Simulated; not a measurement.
# O6V4, r2SCAN: a self-consistent calculation at fixed positions

Program: an electronic-structure code (development build), plane waves with its own PAW datasets. The cell matches entry 1539770 of the Crystallography Open Database, at 1.000 times its volume per atom.

## Input

Lengths are in Å, energies in eV and positions fractional. Keys for the starting density, mixing and convergence are left out.

```yaml
crystal:
  lattice:
    - [4.3, 2.501, 0.0]
    - [4.3, -2.501, 0.0]
    - [5.57146, 0.0, -4.64691]
  atoms:
    - { symbol: O, position: [0.193, 0.503, 0.245] }
    - { symbol: O, position: [0.497, 0.807, 0.255] }
    - { symbol: O, position: [0.807, 0.497, 0.755] }
    - { symbol: O, position: [0.503, 0.193, 0.745] }
    - { symbol: O, position: [0.191, 0.809, 0.75] }
    - { symbol: O, position: [0.809, 0.191, 0.25] }
    - { symbol: V, position: [0.7717, 0.7701, 0.9553] }
    - { symbol: V, position: [0.2299, 0.2283, 0.5447] }
    - { symbol: V, position: [0.2283, 0.2299, 0.0447] }
    - { symbol: V, position: [0.7701, 0.7717, 0.4553] }
kpoints:
  mp_grid: { grid: [5, 5, 4], shift: [0.0, 0.0, 0.0] }
magnetization:
  spin_polarized: false
scf:
  occupations: { method: fermi_dirac }
  lower_state_search: "off"
hamiltonian:
  pseudopotentials: { kind: paw }
  xc: r2scan
basis:
  ecutwfc: 500
```

## Result

- Free energy: -15078.8206 eV per cell, -1507.8821 eV per atom (its zero depends on the PAW datasets)
- Energy extrapolated to zero smearing: -15078.7204 eV per cell
- Valence electrons: 88
- k-points at the start of the run: 33
- Spin: not polarised

Electrons near each atom are the smooth valence density's integral over a sphere (radii in Å: O 0.95, V 1.40). The spheres may overlap, only waves up to 11 Å⁻¹ are summed, and the values aren't ionic charges.

| Atom | Electrons |
|---|---|
| O 1 | 5.77 |
| O 2 | 5.77 |
| O 3 | 5.77 |
| O 4 | 5.77 |
| O 5 | 6.26 |
| O 6 | 6.26 |
| V 7 | 14.30 |
| V 8 | 14.30 |
| V 9 | 14.30 |
| V 10 | 14.30 |

Long-wave Fourier components of the smooth valence density, as its integral over the cell times exp(-iG·r), in electrons:

| h k l | d, Å | Re | Im |
|---|---|---|---|
| 1 0 1 | 4.109 | 0.20 | 0.00 |
| 0 1 1 | 4.109 | -0.20 | 0.00 |
| 1 0 0 | 3.703 | 2.12 | 0.00 |
| 0 1 0 | 3.703 | 2.12 | 0.00 |
| 1 1 2 | 3.603 | -37.7 | 0.00 |
| 1 1 0 | 2.754 | -27.3 | 0.00 |
| 0 1 2 | 2.690 | -10.9 | 0.00 |
| 1 0 2 | 2.690 | -10.9 | 0.00 |
| 1 -1 0 | 2.501 | 17.1 | 0.00 |
| 1 2 2 | 2.486 | -6.84 | 0.00 |
| 2 1 2 | 2.486 | -6.84 | 0.00 |
| 0 1 -1 | 2.362 | -0.57 | 0.00 |
| 1 0 -1 | 2.362 | 0.57 | 0.00 |
| 0 0 2 | 2.324 | 0.99 | 0.00 |

This state isn't known to be the ground state.
